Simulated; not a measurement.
# Ge2ThPd2, PBE +U: a self-consistent calculation at fixed positions

Program: an electronic-structure code (development build), plane waves with its own PAW datasets. The cell is a known structure type with other elements put in, then strained and with its atoms displaced. It was generated, and needn't be a real material.

## Input

Lengths are in Å, energies in eV and positions fractional. Keys for the starting density, mixing and convergence are left out.

```yaml
crystal:
  lattice:
    - [0.009891, 4.256358, -0.115287]
    - [4.368313, 0.009891, -0.082733]
    - [2.285624, 2.267627, -4.90882]
  atoms:
    - { symbol: Ge, position: [0.425445, 0.407174, 0.219651] }
    - { symbol: Ge, position: [0.659931, 0.660612, 0.696756] }
    - { symbol: Th, position: [0.966496, 0.028786, 0.015322] }
    - { symbol: Pd, position: [0.713814, 0.290646, 0.503062], spin: 1, spin_axis: [-0.95498, 0.29609, -0.01834] }
    - { symbol: Pd, position: [0.191655, 0.830216, 0.449953], spin: 1, spin_axis: [0.55346, 0.00835, 0.83283] }
kpoints:
  mp_grid: { grid: [5, 5, 4], shift: [0.0, 0.0, 0.5] }
magnetization:
  noncollinear: true
  spin_orbit: false
scf:
  occupations: { method: fermi_dirac }
hamiltonian:
  pseudopotentials: { kind: paw }
  xc: pbe
  hubbard:
    projectors: all-electron-ortho-atomic
    sites: [{ species: Pd, l: d, u_eff: 2.33 }]
basis:
  ecutwfc: 420
```

## Result

- Free energy: -35769.4935 eV per cell, -7153.8987 eV per atom (its zero depends on the PAW datasets)
- Energy extrapolated to zero smearing: -35769.4597 eV per cell
- Valence electrons: 76
- k-points at the start of the run: 100
- Spin: spinor wavefunctions, with every site's spin moment under 0.01 μB

Electrons near each atom are the smooth valence density's integral over a sphere (radii in Å: Ge 1.40, Th 1.40, Pd 1.40). The spheres may overlap, only waves up to 11 Å⁻¹ are summed, and the values aren't ionic charges.

| Atom | Electrons |
|---|---|
| Ge 1 | 13.47 |
| Ge 2 | 13.87 |
| Th 3 | 8.53 |
| Pd 4 | 17.73 |
| Pd 5 | 17.94 |

Eigenvalues of the Hubbard occupation matrices (spin and orbital together):

- Pd 4 4d: 0.91 0.91 0.92 0.92 0.93 0.93 0.95 0.95 0.96 0.96
- Pd 5 4d: 0.91 0.91 0.92 0.92 0.93 0.93 0.94 0.94 0.96 0.96

Long-wave Fourier components of the smooth valence density, as its integral over the cell times exp(-iG·r), in electrons:

| h k l | d, Å | Re | Im |
|---|---|---|---|
| 0 0 1 | 4.802 | -23.6 | -5.55 |
| 0 1 1 | 4.034 | -7.73 | -2.70 |
| 1 0 1 | 3.969 | -13.6 | -2.06 |
| 0 1 0 | 3.917 | -6.11 | 0.92 |
| 1 0 0 | 3.811 | -8.23 | 6.06 |
| 1 1 1 | 3.050 | -0.72 | -6.04 |
| 1 -1 0 | 3.041 | 4.91 | -14.2 |
| 1 1 2 | 2.656 | 19.3 | 3.66 |
| 0 1 2 | 2.631 | 11.7 | 3.71 |
| 1 0 2 | 2.627 | 23.8 | 8.40 |
| 1 -1 1 | 2.584 | 13.2 | 14.3 |
| 1 -1 -1 | 2.555 | 19.4 | 11.5 |
| 0 1 -1 | 2.535 | 9.29 | -3.38 |
| 1 1 0 | 2.501 | 22.6 | -1.83 |

This state isn't known to be the ground state.
